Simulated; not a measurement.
# Cd2Tl2Ba2, r2SCAN: a self-consistent calculation at fixed positions

Program: an electronic-structure code (development build), plane waves with its own PAW datasets. The cell is a known structure type with other elements put in, at an estimated volume. It was generated, and needn't be a real material.

## Input

Lengths are in Å, energies in eV and positions fractional. Keys for the starting density, mixing and convergence are left out.

```yaml
crystal:
  lattice:
    - [4.936187, 0.0, 0.0]
    - [-2.468093, 4.274865, 0.0]
    - [0.0, 0.0, 9.995752]
  atoms:
    - { symbol: Cd, position: [0.3333, 0.6667, 0.75] }
    - { symbol: Cd, position: [0.6666, 0.3333, 0.25] }
    - { symbol: Tl, position: [0.3333, 0.6667, 0.25] }
    - { symbol: Tl, position: [0.6666, 0.3333, 0.75] }
    - { symbol: Ba, position: [0.0, 0.0, 0.0] }
    - { symbol: Ba, position: [0.0, 0.0, 0.5] }
kpoints:
  mp_grid: { grid: [4, 4, 2], shift: [0.0, 0.0, 0.5] }
magnetization:
  spin_polarized: false
scf:
  occupations: { method: fermi_dirac }
  lower_state_search: "off"
hamiltonian:
  pseudopotentials: { kind: paw }
  xc: r2scan
basis:
  ecutwfc: 500
```

## Result

- Free energy: -51384.7382 eV per cell, -8564.1230 eV per atom (its zero depends on the PAW datasets)
- Energy extrapolated to zero smearing: -51384.6301 eV per cell
- Valence electrons: 86
- k-points at the start of the run: 7
- Spin: not polarised

Electrons near each atom are the smooth valence density's integral over a sphere (radii in Å: Cd 1.40, Tl 1.40, Ba 1.40). The spheres may overlap, only waves up to 11 Å⁻¹ are summed, and the values aren't ionic charges.

| Atom | Electrons |
|---|---|
| Cd 1 | 18.78 |
| Cd 2 | 18.78 |
| Tl 3 | 11.40 |
| Tl 4 | 11.40 |
| Ba 5 | 7.33 |
| Ba 6 | 7.33 |

Long-wave Fourier components of the smooth valence density, as its integral over the cell times exp(-iG·r), in electrons:

| h k l | d, Å | Re | Im |
|---|---|---|---|
| 0 0 2 | 4.998 | -41.8 | 0.00 |
| 0 1 0 | 4.275 | -14.6 | 0.00 |
| 1 0 0 | 4.275 | -14.6 | -0.01 |
| 1 -1 0 | 4.275 | -14.6 | -0.01 |
| 0 1 1 | 3.930 | -11.7 | 0.00 |
| 0 1 -1 | 3.930 | 11.7 | 0.00 |
| 1 0 1 | 3.930 | 11.7 | 0.00 |
| 1 0 -1 | 3.930 | -11.7 | 0.00 |
| 1 -1 1 | 3.930 | -11.7 | 0.00 |
| 1 -1 -1 | 3.930 | 11.7 | 0.00 |
| 0 1 2 | 3.249 | 29.4 | 0.00 |
| 0 1 -2 | 3.249 | 29.4 | 0.00 |
| 1 0 2 | 3.249 | 29.4 | 0.01 |
| 1 0 -2 | 3.249 | 29.4 | 0.01 |

This state isn't known to be the ground state.
